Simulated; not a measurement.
# Bi8Mg8Ba4Ge, a composed functional: a self-consistent calculation at fixed positions

Program: an electronic-structure code (development build), plane waves with its own PAW datasets. The cell is a crystal's, with a point defect. It was generated, and needn't be a real material.

## Input

Lengths are in Å, energies in eV and positions fractional. Keys for the starting density, mixing and convergence are left out.

```yaml
crystal:
  lattice:
    - [2.462356, 4.339702, -8.22659]
    - [-4.741919, 8.361657, -0.108658]
    - [2.551199, 4.178785, 8.170459]
  atoms:
    - { symbol: Bi, position: [0.041093, 0.162403, 0.298039] }
    - { symbol: Bi, position: [0.039035, 0.670334, 0.301484] }
    - { symbol: Bi, position: [0.536333, 0.16645, 0.802554] }
    - { symbol: Bi, position: [0.534761, 0.671479, 0.790158] }
    - { symbol: Bi, position: [0.471749, 0.325205, 0.209262] }
    - { symbol: Bi, position: [0.466622, 0.830111, 0.202057] }
    - { symbol: Bi, position: [0.960977, 0.328524, 0.701865] }
    - { symbol: Bi, position: [0.964731, 0.830122, 0.694679] }
    - { symbol: Mg, position: [0.346475, 0.167882, 0.968131] }
    - { symbol: Mg, position: [0.352022, 0.673437, 0.980699] }
    - { symbol: Mg, position: [0.854469, 0.167206, 0.476633] }
    - { symbol: Mg, position: [0.860924, 0.662186, 0.48825] }
    - { symbol: Mg, position: [0.15365, 0.338887, 0.522059] }
    - { symbol: Mg, position: [0.139708, 0.845281, 0.514999] }
    - { symbol: Mg, position: [0.642411, 0.327864, 0.019663] }
    - { symbol: Mg, position: [0.646851, 0.836545, 0.023527] }
    - { symbol: Ba, position: [0.996349, 0.998532, 0.997354] }
    - { symbol: Ba, position: [0.007249, 0.495524, 0.008401] }
    - { symbol: Ba, position: [0.49555, 0.006438, 0.497256] }
    - { symbol: Ba, position: [0.496339, 0.494959, 0.499577] }
    - { symbol: Ge, position: [0.749442, 0.973404, 0.338839] }
kpoints:
  mp_grid: { grid: [3, 2, 3], shift: [0.5, 0.5, 0.5] }
magnetization:
  spin_polarized: false
scf:
  occupations: { method: fermi_dirac, width: 0.0582 }
  lower_state_search: "off"
hamiltonian:
  pseudopotentials: { kind: paw }
  xc: { exchange: r2scan, correlation: pbe }
basis:
  ecutwfc: 500
```

## Result

- Free energy: -142856.3926 eV per cell, -6802.6854 eV per atom (its zero depends on the PAW datasets)
- Energy extrapolated to zero smearing: -142856.3683 eV per cell
- Valence electrons: 254
- k-points at the start of the run: 9
- Spin: not polarised

Electrons near each atom are the smooth valence density's integral over a sphere (radii in Å: Bi 1.40, Mg 1.40, Ba 1.40, Ge 1.40). The spheres may overlap, only waves up to 11 Å⁻¹ are summed, and the values aren't ionic charges.

| Atom | Electrons |
|---|---|
| Bi 1 | 13.05 |
| Bi 2 | 13.05 |
| Bi 3 | 13.07 |
| Bi 4 | 13.01 |
| Bi 5 | 13.03 |
| Bi 6 | 13.02 |
| Bi 7 | 13.04 |
| Bi 8 | 13.08 |
| Mg 9 | 8.80 |
| Mg 10 | 8.80 |
| Mg 11 | 8.89 |
| Mg 12 | 8.90 |
| Mg 13 | 8.78 |
| Mg 14 | 8.85 |
| Mg 15 | 8.78 |
| Mg 16 | 8.79 |
| Ba 17 | 7.36 |
| Ba 18 | 7.36 |
| Ba 19 | 7.38 |
| Ba 20 | 7.36 |
| Ge 21 | 12.93 |

Long-wave Fourier components of the smooth valence density, as the integral over the cell of the density times exp(-iG·r), in electrons:

| h k l | d, Å | Re | Im |
|---|---|---|---|
| 0 1 0 | 8.327 | 15.3 | 1.29 |
| 1 0 -1 | 8.197 | -38.8 | -6.33 |
| 1 0 0 | 7.591 | 0.08 | 12.0 |
| 0 0 1 | 7.590 | -8.87 | -11.3 |
| 1 1 0 | 7.562 | -1.80 | 14.3 |
| 0 1 1 | 7.441 | -3.56 | -13.1 |
| 1 1 -1 | 5.899 | -11.0 | -8.05 |
| 1 -1 -1 | 5.786 | -13.3 | -3.13 |
| 1 1 1 | 4.941 | 11.2 | -6.69 |
| 0 1 -1 | 4.688 | -7.04 | 8.92 |
| 1 -1 0 | 4.659 | 1.63 | 10.6 |
| 1 2 0 | 4.639 | -1.72 | 10.1 |
| 2 1 -1 | 4.628 | 6.56 | -10.7 |
| 2 0 -1 | 4.607 | 7.58 | -10.8 |

This state isn't known to be the ground state.
